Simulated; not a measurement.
# Cd4Pd4Eu4, PBE: a self-consistent calculation at fixed positions

Program: an electronic-structure code (development build), plane waves with its own PAW datasets. The cell matches entry 7222758 of the Crystallography Open Database, at 0.989 times its volume per atom.

## Input

Lengths are in Å, energies in eV and positions fractional. Keys for the starting density, mixing and convergence are left out.

```yaml
crystal:
  lattice:
    - [7.431049, 0.0, 0.0]
    - [0.0, 4.38152, 0.0]
    - [0.0, 0.0, 8.604635]
  atoms:
    - { symbol: Cd, position: [0.14035, 0.25, 0.06277] }
    - { symbol: Cd, position: [0.35965, 0.75, 0.56277] }
    - { symbol: Cd, position: [0.64035, 0.25, 0.43723] }
    - { symbol: Cd, position: [0.85965, 0.75, 0.93723] }
    - { symbol: Pd, position: [0.2651, 0.25, 0.37271] }
    - { symbol: Pd, position: [0.2349, 0.75, 0.87271] }
    - { symbol: Pd, position: [0.7651, 0.25, 0.12729] }
    - { symbol: Pd, position: [0.7349, 0.75, 0.62729] }
    - { symbol: Eu, position: [0.033, 0.25, 0.68027] }
    - { symbol: Eu, position: [0.467, 0.75, 0.18027] }
    - { symbol: Eu, position: [0.533, 0.25, 0.81973] }
    - { symbol: Eu, position: [0.967, 0.75, 0.31973] }
kpoints:
  mp_grid: { grid: [3, 4, 2], shift: [0.5, 0.0, 0.5] }
magnetization:
  spin_polarized: false
scf:
  occupations: { method: fermi_dirac }
  lower_state_search: "off"
hamiltonian:
  pseudopotentials: { kind: paw }
  xc: pbe
basis:
  ecutwfc: 420
```

## Result

- Free energy: -95956.4314 eV per cell, -7996.3693 eV per atom (its zero depends on the PAW datasets)
- Energy extrapolated to zero smearing: -95954.6475 eV per cell
- Valence electrons: 220
- k-points at the start of the run: 6
- Spin: not polarised

Electrons near each atom are the smooth valence density's integral over a sphere (radii in Å: Cd 1.40, Pd 1.40, Eu 1.40). The spheres may overlap, only waves up to 11 Å⁻¹ are summed, and the values aren't ionic charges.

| Atom | Electrons |
|---|---|
| Cd 1 | 18.83 |
| Cd 2 | 18.83 |
| Cd 3 | 18.83 |
| Cd 4 | 18.83 |
| Pd 5 | 17.28 |
| Pd 6 | 17.28 |
| Pd 7 | 17.28 |
| Pd 8 | 17.28 |
| Eu 9 | 14.70 |
| Eu 10 | 14.70 |
| Eu 11 | 14.70 |
| Eu 12 | 14.70 |

Long-wave Fourier components of the smooth valence density, as its integral over the cell times exp(-iG·r), in electrons:

| h k l | d, Å | Re | Im |
|---|---|---|---|
| 1 0 1 | 5.624 | 22.4 | 0.00 |
| 1 0 -1 | 5.624 | 22.4 | 0.00 |
| 0 0 2 | 4.302 | 12.3 | 0.00 |
| 0 1 1 | 3.905 | -21.3 | 0.00 |
| 0 1 -1 | 3.905 | 21.3 | 0.00 |
| 1 0 2 | 3.723 | 13.1 | 0.00 |
| 1 0 -2 | 3.723 | -13.1 | 0.00 |
| 2 0 0 | 3.716 | -23.3 | 0.00 |
| 1 1 1 | 3.456 | -2.29 | 0.00 |
| 1 1 -1 | 3.456 | -2.29 | 0.00 |
| 1 -1 1 | 3.456 | 2.29 | 0.00 |
| 1 -1 -1 | 3.456 | 2.29 | 0.00 |
| 2 0 1 | 3.411 | 0.47 | 0.00 |
| 2 0 -1 | 3.411 | -0.47 | 0.00 |

This state isn't known to be the ground state.
